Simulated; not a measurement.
# Se8Na8Cu8, PBE: a self-consistent calculation at fixed positions

Program: an electronic-structure code (development build), plane waves with its own PAW datasets. The cell is a slab in vacuum. It was generated, and needn't be a real material.

## Input

Lengths are in Å, energies in eV and positions fractional. Keys for the starting density, mixing and convergence are left out.

```yaml
crystal:
  lattice:
    - [6.791865, 0.0, 0.0]
    - [0.209373, 4.168913, 0.0]
    - [0.0, 0.0, 29.137721]
  atoms:
    - { symbol: Se, position: [0.700141, 0.241974, 0.032456] }
    - { symbol: Se, position: [0.650458, 0.260957, 0.170216] }
    - { symbol: Se, position: [0.636513, 0.231459, 0.312831] }
    - { symbol: Se, position: [0.575897, 0.209916, 0.452442] }
    - { symbol: Se, position: [0.244073, 0.710916, 0.108403] }
    - { symbol: Se, position: [0.196179, 0.716868, 0.245494] }
    - { symbol: Se, position: [0.15012, 0.71634, 0.380571] }
    - { symbol: Se, position: [0.106956, 0.713427, 0.524181] }
    - { symbol: Na, position: [0.138756, 0.241205, 0.034822] }
    - { symbol: Na, position: [0.087946, 0.2418, 0.175552] }
    - { symbol: Na, position: [0.048269, 0.212694, 0.315538] }
    - { symbol: Na, position: [0.009027, 0.195241, 0.451779] }
    - { symbol: Na, position: [0.806697, 0.741741, 0.105494] }
    - { symbol: Na, position: [0.77494, 0.728783, 0.247666] }
    - { symbol: Na, position: [0.707033, 0.687231, 0.383599] }
    - { symbol: Na, position: [0.665185, 0.713822, 0.525091] }
    - { symbol: Cu, position: [0.474654, 0.735268, 0.036444], spin: 1.0 }
    - { symbol: Cu, position: [0.445202, 0.699948, 0.17489], spin: 1.0 }
    - { symbol: Cu, position: [0.393852, 0.72549, 0.311001], spin: 1.0 }
    - { symbol: Cu, position: [0.371455, 0.712698, 0.451244], spin: 1.0 }
    - { symbol: Cu, position: [0.458811, 0.233448, 0.102638], spin: 1.0 }
    - { symbol: Cu, position: [0.410076, 0.214767, 0.24148], spin: 1.0 }
    - { symbol: Cu, position: [0.376996, 0.230554, 0.379468], spin: 1.0 }
    - { symbol: Cu, position: [0.324819, 0.251072, 0.522863], spin: 1.0 }
kpoints:
  mp_grid: { grid: [3, 4, 1], shift: [0.5, 0.0, 0.0] }
magnetization:
  spin_polarized: true
scf:
  occupations: { method: fermi_dirac, width: 0.0143 }
hamiltonian:
  pseudopotentials: { kind: paw }
  xc: pbe
basis:
  ecutwfc: 420
```

## Result

- Free energy: -108656.5296 eV per cell, -4527.3554 eV per atom (its zero depends on the PAW datasets)
- Energy extrapolated to zero smearing: -108656.5296 eV per cell
- Valence electrons: 352
- k-points at the start of the run: 7
- Spin: collinear, with every site's spin moment under 0.01 μB

Electrons near each atom are the smooth valence density's integral over a sphere (radii in Å: Se 1.40, Na 1.40, Cu 1.40). The spheres may overlap, only waves up to 11 Å⁻¹ are summed, and the values aren't ionic charges.

| Atom | Electrons |
|---|---|
| Se 1 | 14.98 |
| Se 2 | 15.21 |
| Se 3 | 15.12 |
| Se 4 | 15.14 |
| Se 5 | 15.15 |
| Se 6 | 15.17 |
| Se 7 | 15.13 |
| Se 8 | 14.98 |
| Na 9 | 8.22 |
| Na 10 | 8.30 |
| Na 11 | 8.35 |
| Na 12 | 8.29 |
| Na 13 | 8.31 |
| Na 14 | 8.31 |
| Na 15 | 8.31 |
| Na 16 | 8.23 |
| Cu 17 | 18.28 |
| Cu 18 | 18.66 |
| Cu 19 | 18.51 |
| Cu 20 | 18.45 |
| Cu 21 | 18.58 |
| Cu 22 | 18.44 |
| Cu 23 | 18.45 |
| Cu 24 | 18.33 |

Long-wave Fourier components of the smooth valence density, as its integral over the cell times exp(-iG·r), in electrons:

| h k l | d, Å | Re | Im |
|---|---|---|---|
| 0 0 1 | 29.138 | -34.8 | -196 |
| 0 0 2 | 14.569 | 31.5 | -13.2 |
| 0 0 3 | 9.713 | -28.6 | -49.1 |
| 0 0 4 | 7.284 | 24.4 | -26.5 |
| 1 0 0 | 6.783 | -98.4 | -64.0 |
| 1 0 1 | 6.607 | -43.0 | 94.6 |
| 1 0 -1 | 6.607 | 24.0 | -28.1 |
| 1 0 2 | 6.149 | 3.50 | 5.83 |
| 1 0 -2 | 6.149 | -10.7 | -14.5 |
| 0 0 5 | 5.827 | -22.6 | -13.1 |
| 1 0 3 | 5.561 | 3.58 | 40.7 |
| 1 0 -3 | 5.561 | 5.47 | -6.56 |
| 1 0 4 | 4.964 | -6.12 | -2.98 |
| 1 0 -4 | 4.964 | 1.57 | -4.01 |

This state isn't known to be the ground state.
